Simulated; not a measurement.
# Pb2B7N2F2, a composed functional: a self-consistent calculation at fixed positions

Program: an electronic-structure code (development build), plane waves with its own PAW datasets. The cell is a known structure type with other elements put in, at an estimated volume. It was generated, and needn't be a real material.

## Input

Lengths are in Å, energies in eV and positions fractional. Keys for the starting density, mixing and convergence are left out.

```yaml
crystal:
  lattice:
    - [-4.994393, 0.0, 0.0]
    - [0.0, 0.0, 4.740924]
    - [0.0, 7.272135, 2.370462]
  atoms:
    - { symbol: Pb, position: [0.0, 0.11948, 0.75804] }
    - { symbol: Pb, position: [0.0, 0.87752, 0.24196] }
    - { symbol: B, position: [0.5, 0.2883, 0.7654] }
    - { symbol: B, position: [0.5, 0.0537, 0.2346] }
    - { symbol: B, position: [0.2881, 0.6774, 0.6252] }
    - { symbol: B, position: [0.7119, 0.3026, 0.3748] }
    - { symbol: B, position: [0.7119, 0.6774, 0.6252] }
    - { symbol: B, position: [0.2881, 0.3026, 0.3748] }
    - { symbol: "N", position: [0.5, 0.5503, 0.6754] }
    - { symbol: "N", position: [0.5, 0.2257, 0.3246] }
    - { symbol: F, position: [0.746, 0.768, 0.0] }
    - { symbol: F, position: [0.254, 0.768, 0.0] }
    - { symbol: B, position: [0.0, 0.282, 0.0] }
kpoints:
  mp_grid: { grid: [4, 4, 3], shift: [0.0, 0.5, 0.0] }
magnetization:
  spin_polarized: false
scf:
  occupations: { method: fermi_dirac, width: 0.0156 }
  lower_state_search: "off"
hamiltonian:
  pseudopotentials: { kind: paw }
  xc: { exchange: { rpw86: 0.77, pbe: 0.23 }, correlation: lda }
basis:
  ecutwfc: 420
```

## Result

- Free energy: -27678.5807 eV per cell, -2129.1216 eV per atom (its zero depends on the PAW datasets)
- Energy extrapolated to zero smearing: -27678.5777 eV per cell
- Valence electrons: 73
- k-points at the start of the run: 18
- Spin: not polarised

Electrons near each atom are the smooth valence density's integral over a sphere (radii in Å: Pb 1.40, B 1.15, N 1.02, F 0.96). The spheres may overlap, only waves up to 11 Å⁻¹ are summed, and the values aren't ionic charges.

| Atom | Electrons |
|---|---|
| Pb 1 | 12.08 |
| Pb 2 | 12.08 |
| B 3 | 3.82 |
| B 4 | 3.82 |
| B 5 | 3.77 |
| B 6 | 3.77 |
| B 7 | 3.77 |
| B 8 | 3.77 |
| N 9 | 6.25 |
| N 10 | 6.25 |
| F 11 | 6.67 |
| F 12 | 6.67 |
| B 13 | 2.41 |

Long-wave Fourier components of the smooth valence density, as its integral over the cell times exp(-iG·r), in electrons:

| h k l | d, Å | Re | Im |
|---|---|---|---|
| 0 0 1 | 7.272 | 6.39 | 0.00 |
| 1 0 0 | 4.994 | 8.56 | 0.00 |
| 0 1 0 | 4.508 | 11.0 | 5.28 |
| 0 1 1 | 4.508 | 11.0 | 5.29 |
| 1 0 1 | 4.117 | 6.57 | 0.00 |
| 1 0 -1 | 4.117 | 6.57 | 0.00 |
| 0 0 2 | 3.636 | -11.6 | -0.01 |
| 0 1 2 | 3.390 | 0.58 | 16.6 |
| 0 1 -1 | 3.390 | 0.58 | 16.5 |
| 1 1 0 | 3.346 | 13.8 | 2.72 |
| 1 1 1 | 3.346 | 13.8 | 2.73 |
| 1 -1 0 | 3.346 | 13.8 | -2.72 |
| 1 -1 -1 | 3.346 | 13.8 | -2.73 |
| 1 0 2 | 2.940 | -6.90 | 0.00 |

This state isn't known to be the ground state.
